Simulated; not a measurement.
# Zr4As8, PBE: a self-consistent calculation at fixed positions

Program: an electronic-structure code (development build), plane waves with its own PAW datasets. The cell is strained, with displaced atoms. It was generated, and needn't be a real material.

## Input

Lengths are in Å, energies in eV and positions fractional. Keys for the starting density, mixing and convergence are left out.

```yaml
crystal:
  lattice:
    - [6.949327, -0.010032, -0.005091]
    - [-0.013315, 9.197557, -0.020958]
    - [-0.002761, -0.008565, 3.761954]
  atoms:
    - { symbol: Zr, position: [0.245687, 0.882424, 0.270499] }
    - { symbol: Zr, position: [0.787255, 0.142936, 0.690713] }
    - { symbol: Zr, position: [0.787599, 0.642523, 0.291903] }
    - { symbol: Zr, position: [0.248901, 0.36252, 0.715148] }
    - { symbol: As, position: [0.110021, 0.159185, 0.172482] }
    - { symbol: As, position: [0.92165, 0.86153, 0.72244] }
    - { symbol: As, position: [0.551081, 0.350806, 0.252742] }
    - { symbol: As, position: [0.411058, 0.615602, 0.623184] }
    - { symbol: As, position: [0.123091, 0.534993, 0.300715] }
    - { symbol: As, position: [0.84753, 0.507302, 0.799809] }
    - { symbol: As, position: [0.60003, 0.969036, 0.323767] }
    - { symbol: As, position: [0.363776, 0.05557, 0.714459] }
kpoints:
  mp_grid: { grid: [3, 2, 5], shift: [0.0, 0.5, 0.0] }
magnetization:
  spin_polarized: false
scf:
  occupations: { method: fermi_dirac }
  lower_state_search: "off"
hamiltonian:
  pseudopotentials: { kind: paw }
  xc: pbe
basis:
  ecutwfc: 420
```

## Result

- Free energy: -55587.4468 eV per cell, -4632.2872 eV per atom (its zero depends on the PAW datasets)
- Energy extrapolated to zero smearing: -55587.3818 eV per cell
- Valence electrons: 168
- k-points at the start of the run: 15
- Spin: not polarised

Electrons near each atom are the smooth valence density's integral over a sphere (radii in Å: Zr 1.40, As 1.40). The spheres may overlap, only waves up to 11 Å⁻¹ are summed, and the values aren't ionic charges.

| Atom | Electrons |
|---|---|
| Zr 1 | 10.17 |
| Zr 2 | 9.98 |
| Zr 3 | 10.55 |
| Zr 4 | 10.29 |
| As 5 | 14.23 |
| As 6 | 14.13 |
| As 7 | 13.99 |
| As 8 | 14.10 |
| As 9 | 14.48 |
| As 10 | 14.60 |
| As 11 | 14.35 |
| As 12 | 14.42 |

Long-wave Fourier components of the smooth valence density, as its integral over the cell times exp(-iG·r), in electrons:

| h k l | d, Å | Re | Im |
|---|---|---|---|
| 0 1 0 | 9.197 | -2.04 | -2.45 |
| 1 0 0 | 6.949 | 0.79 | -6.44 |
| 1 -1 0 | 5.552 | 1.69 | -8.62 |
| 1 1 0 | 5.537 | -14.5 | 4.27 |
| 0 2 0 | 4.599 | 30.8 | -8.88 |
| 1 -2 0 | 3.840 | -1.35 | 4.17 |
| 1 2 0 | 3.830 | -7.50 | -5.50 |
| 0 0 1 | 3.762 | -20.0 | -1.76 |
| 0 1 -1 | 3.487 | 3.49 | -11.9 |
| 0 1 1 | 3.476 | -2.97 | -9.14 |
| 2 0 0 | 3.475 | -5.92 | 7.38 |
| 1 0 -1 | 3.310 | 18.2 | -2.80 |
| 1 0 1 | 3.306 | 7.46 | 7.22 |
| 2 -1 0 | 3.253 | 20.6 | -3.95 |

This state isn't known to be the ground state.
